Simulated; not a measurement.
# Te4In2Cd, a composed functional: a self-consistent calculation at fixed positions

Program: an electronic-structure code (development build), plane waves with its own PAW datasets. The cell is a crystal's, with a point defect. It was generated, and needn't be a real material.

## Input

Lengths are in Å, energies in eV and positions fractional. Keys for the starting density, mixing and convergence are left out.

```yaml
crystal:
  lattice:
    - [0.009708, 6.154973, -0.0096]
    - [6.185053, 0.009708, 0.002427]
    - [3.094955, 3.091934, -6.187884]
  atoms:
    - { symbol: Te, position: [0.019963, 0.949773, 0.027675] }
    - { symbol: In, position: [0.472543, 0.501925, 0.96846] }
    - { symbol: In, position: [0.772571, 0.278832, 0.468994] }
    - { symbol: Te, position: [0.397388, 0.389006, 0.732471] }
    - { symbol: Te, position: [0.565406, 0.026343, 0.326922] }
    - { symbol: Te, position: [0.931767, 0.870307, 0.768552] }
    - { symbol: Cd, position: [0.156687, 0.584581, 0.256716] }
kpoints:
  mp_grid: { grid: [2, 2, 2], shift: [0, 0, 0] }
magnetization:
  spin_polarized: false
scf:
  occupations: { method: fermi_dirac, width: 0.0271 }
hamiltonian:
  pseudopotentials: { kind: paw }
  xc:
    exchange: hjs_pbesol
    correlation: pbesol
    exx: { coeff: 0.191, omega: 0.265 }
basis:
  ecutwfc: 420
```

## Result

The hybrid ran on the mesh above. Its free energy and density were then corrected to a 3×3×3 mesh, by adding the change that a PBEsol run showed between the two meshes.

- Free energy: -46968.5616 eV per cell, -6709.7945 eV per atom (its zero depends on the PAW datasets)
- Valence electrons: 110
- k-points at the start of the run: 8
- Spin: not polarised

Electrons near each atom are the smooth valence density's integral over a sphere (radii in Å: Te 1.40, In 1.40, Cd 1.40). The spheres may overlap, only waves up to 11 Å⁻¹ are summed, and the values aren't ionic charges.

| Atom | Electrons |
|---|---|
| Te 1 | 14.26 |
| In 2 | 11.70 |
| In 3 | 11.58 |
| Te 4 | 14.36 |
| Te 5 | 14.04 |
| Te 6 | 14.20 |
| Cd 7 | 19.00 |

Long-wave Fourier components of the smooth valence density, as its integral over the cell times exp(-iG·r), in electrons:

| h k l | d, Å | Re | Im |
|---|---|---|---|
| 0 0 1 | 6.184 | 6.43 | -5.08 |
| 0 1 0 | 5.534 | -3.12 | 1.46 |
| 0 1 1 | 5.530 | 4.92 | 15.7 |
| 1 0 1 | 5.517 | 3.79 | -16.2 |
| 1 0 0 | 5.503 | 2.96 | -4.59 |
| 1 1 1 | 4.370 | 15.4 | 17.8 |
| 1 -1 0 | 4.356 | 7.55 | 1.21 |
| 1 1 2 | 3.571 | 20.6 | -42.5 |
| 1 1 0 | 3.566 | 23.2 | 42.0 |
| 1 -1 1 | 3.566 | 43.8 | 40.3 |
| 1 -1 -1 | 3.557 | 19.3 | -49.1 |
| 0 1 -1 | 3.432 | -3.45 | 13.9 |
| 1 0 2 | 3.430 | -8.46 | 7.38 |
| 0 1 2 | 3.429 | 9.65 | -7.87 |

This state isn't known to be the ground state.
